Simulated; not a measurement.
# Se5Mo4, PBE: a self-consistent calculation at fixed positions

Program: an electronic-structure code (development build), plane waves with its own PAW datasets. The cell is a crystal's, with a point defect. It was generated, and needn't be a real material.

## Input

Lengths are in Å, energies in eV and positions fractional. Keys for the starting density, mixing and convergence are left out.

```yaml
crystal:
  lattice:
    - [-0.005553, 3.154357, 0.004967]
    - [0.341115, -1.567508, 6.549803]
    - [9.24761, -1.593442, 0.001838]
  atoms:
    - { symbol: Se, position: [0.092909, 0.258021, 0.974964] }
    - { symbol: Se, position: [0.880112, 0.745065, 0.020862] }
    - { symbol: Mo, position: [0.259483, 0.107142, 0.402169] }
    - { symbol: Mo, position: [0.825273, 0.948574, 0.599579] }
    - { symbol: Mo, position: [0.394943, 0.947383, 0.856428] }
    - { symbol: Mo, position: [0.549872, 0.029287, 0.130279] }
    - { symbol: Se, position: [0.207038, 0.66659, 0.708882] }
    - { symbol: Se, position: [0.869417, 0.331038, 0.290908] }
    - { symbol: Se, position: [0.577247, 0.788243, 0.378685] }
kpoints:
  mp_grid: { grid: [6, 3, 2], shift: [0.5, 0.5, 0.5] }
magnetization:
  spin_polarized: false
scf:
  occupations: { method: cold, width: 0.0846 }
  lower_state_search: "off"
hamiltonian:
  pseudopotentials: { kind: paw }
  xc: pbe
basis:
  ecutwfc: 420
```

## Result

- Free energy: -47169.5886 eV per cell, -5241.0654 eV per atom (its zero depends on the PAW datasets)
- Energy extrapolated to zero smearing: -47169.5853 eV per cell
- Valence electrons: 136
- k-points at the start of the run: 18
- Spin: not polarised

Electrons near each atom are the smooth valence density's integral over a sphere (radii in Å: Se 1.40, Mo 1.40). The spheres may overlap, only waves up to 11 Å⁻¹ are summed, and the values aren't ionic charges.

| Atom | Electrons |
|---|---|
| Se 1 | 15.07 |
| Se 2 | 15.18 |
| Mo 3 | 13.07 |
| Mo 4 | 12.93 |
| Mo 5 | 12.88 |
| Mo 6 | 12.80 |
| Se 7 | 15.20 |
| Se 8 | 15.43 |
| Se 9 | 15.23 |

Long-wave Fourier components of the smooth valence density, as its integral over the cell times exp(-iG·r), in electrons:

| h k l | d, Å | Re | Im |
|---|---|---|---|
| 0 0 1 | 9.232 | 7.12 | -9.28 |
| 0 1 0 | 6.552 | 32.4 | 12.0 |
| 0 1 1 | 5.479 | -22.6 | -7.06 |
| 0 1 -1 | 5.217 | 18.9 | -4.91 |
| 0 0 2 | 4.616 | 6.67 | 13.6 |
| 0 1 2 | 3.870 | 22.0 | 0.07 |
| 0 1 -2 | 3.684 | 3.19 | -1.56 |
| 0 2 0 | 3.276 | -21.6 | 4.67 |
| 0 2 1 | 3.139 | -1.33 | 9.31 |
| 0 0 3 | 3.077 | 34.0 | -9.21 |
| 0 2 -1 | 3.038 | -17.7 | -8.55 |
| 1 0 0 | 3.032 | 7.42 | 0.75 |
| 1 -1 -1 | 3.031 | -2.39 | -6.57 |
| 1 0 -1 | 3.023 | -10.5 | -7.67 |

This state isn't known to be the ground state.
